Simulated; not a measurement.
# S2B2Ba, BLYP: a self-consistent calculation at fixed positions

Program: an electronic-structure code (development build), plane waves with its own PAW datasets. The cell is a known structure type with other elements put in, at an estimated volume. It was generated, and needn't be a real material.

## Input

Lengths are in Å, energies in eV and positions fractional. Keys for the starting density, mixing and convergence are left out.

```yaml
crystal:
  lattice:
    - [0.0, 4.101992, 0.0]
    - [4.101992, 0.0, 0.0]
    - [2.050996, 2.050996, -5.945543]
  atoms:
    - { symbol: S, position: [0.75, 0.25, 0.5] }
    - { symbol: S, position: [0.25, 0.75, 0.5] }
    - { symbol: B, position: [0.375, 0.375, 0.25] }
    - { symbol: B, position: [0.625, 0.625, 0.75] }
    - { symbol: Ba, position: [0.0, 0.0, 0.0] }
kpoints:
  mp_grid: { grid: [5, 5, 3], shift: [0.5, 0.5, 0.5] }
magnetization:
  spin_polarized: false
scf:
  occupations: { method: gaussian, width: 0.017 }
  lower_state_search: "off"
hamiltonian:
  pseudopotentials: { kind: paw }
  xc: blyp
basis:
  ecutwfc: 420
```

## Result

- Free energy: -8089.8733 eV per cell, -1617.9747 eV per atom (its zero depends on the PAW datasets)
- Energy extrapolated to zero smearing: -8089.8730 eV per cell
- Valence electrons: 28
- k-points at the start of the run: 24
- Spin: not polarised

Electrons near each atom are the smooth valence density's integral over a sphere (radii in Å: S 1.32, B 1.15, Ba 1.40). The spheres may overlap, only waves up to 11 Å⁻¹ are summed, and the values aren't ionic charges.

| Atom | Electrons |
|---|---|
| S 1 | 5.14 |
| S 2 | 5.14 |
| B 3 | 2.21 |
| B 4 | 2.21 |
| Ba 5 | 7.34 |

Long-wave Fourier components of the smooth valence density, as its integral over the cell times exp(-iG·r), in electrons:

| h k l | d, Å | Re | Im |
|---|---|---|---|
| 0 0 1 | 5.946 | -2.50 | 0.00 |
| 0 1 0 | 3.878 | 2.31 | 0.00 |
| 0 1 1 | 3.878 | 2.31 | 0.00 |
| 1 0 0 | 3.878 | 2.31 | 0.00 |
| 1 0 1 | 3.878 | 2.31 | 0.00 |
| 0 0 2 | 2.973 | 5.89 | 0.00 |
| 1 1 1 | 2.901 | 0.73 | 0.00 |
| 1 -1 0 | 2.901 | 0.69 | 0.00 |
| 0 1 2 | 2.850 | 4.60 | 0.00 |
| 0 1 -1 | 2.850 | 4.60 | 0.00 |
| 1 0 2 | 2.850 | 4.60 | 0.00 |
| 1 0 -1 | 2.850 | 4.60 | 0.00 |
| 1 1 0 | 2.607 | 6.67 | 0.00 |
| 1 1 2 | 2.607 | 6.67 | 0.00 |

This state isn't known to be the ground state.
